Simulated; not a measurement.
# Mg2Te2, PBE: a self-consistent calculation at fixed positions

Program: an electronic-structure code (development build), plane waves with its own PAW datasets. The cell matches entry 9008870 of the Crystallography Open Database, at 1.048 times its volume per atom.

## Input

Lengths are in Å, energies in eV and positions fractional. Keys for the starting density, mixing and convergence are left out.

```yaml
crystal:
  lattice:
    - [2.295626, 3.976137, 0.0]
    - [-2.295626, 3.976137, 0.0]
    - [0.0, 0.0, 7.445549]
  atoms:
    - { symbol: Mg, position: [0.33333, 0.33334, 0.0] }
    - { symbol: Mg, position: [0.66666, 0.66667, 0.5] }
    - { symbol: Te, position: [0.33333, 0.33334, 0.385] }
    - { symbol: Te, position: [0.66666, 0.66667, 0.885] }
kpoints:
  mp_grid: { grid: [5, 5, 3], shift: [0.0, 0.0, 0.0] }
magnetization:
  spin_polarized: false
scf:
  occupations: { method: fermi_dirac }
  lower_state_search: "off"
hamiltonian:
  pseudopotentials: { kind: paw }
  xc: pbe
basis:
  ecutwfc: 420
```

## Result

- Free energy: -17811.0283 eV per cell, -4452.7571 eV per atom (its zero depends on the PAW datasets)
- Energy extrapolated to zero smearing: -17811.0283 eV per cell
- Valence electrons: 52
- k-points at the start of the run: 10
- Spin: not polarised

Electrons near each atom are the smooth valence density's integral over a sphere (radii in Å: Mg 1.40, Te 1.40). The spheres may overlap, only waves up to 11 Å⁻¹ are summed, and the values aren't ionic charges.

| Atom | Electrons |
|---|---|
| Mg 1 | 8.87 |
| Mg 2 | 8.87 |
| Te 3 | 14.24 |
| Te 4 | 14.24 |

Long-wave Fourier components of the smooth valence density, as its integral over the cell times exp(-iG·r), in electrons:

| h k l | d, Å | Re | Im |
|---|---|---|---|
| 0 1 0 | 3.976 | -19.5 | 0.00 |
| 1 0 0 | 3.976 | -19.5 | 0.00 |
| 1 1 0 | 3.976 | -19.5 | 0.00 |
| 0 0 2 | 3.723 | 18.1 | 22.1 |
| 0 1 1 | 3.507 | -12.3 | 0.90 |
| 0 1 -1 | 3.507 | 12.3 | 0.90 |
| 1 0 1 | 3.507 | -12.3 | 0.90 |
| 1 0 -1 | 3.507 | 12.3 | 0.90 |
| 1 1 1 | 3.507 | 12.3 | -0.90 |
| 1 1 -1 | 3.507 | -12.3 | -0.90 |
| 0 1 2 | 2.718 | -7.86 | -8.48 |
| 0 1 -2 | 2.718 | -7.86 | 8.48 |
| 1 0 2 | 2.718 | -7.86 | -8.48 |
| 1 0 -2 | 2.718 | -7.86 | 8.48 |

This state isn't known to be the ground state.
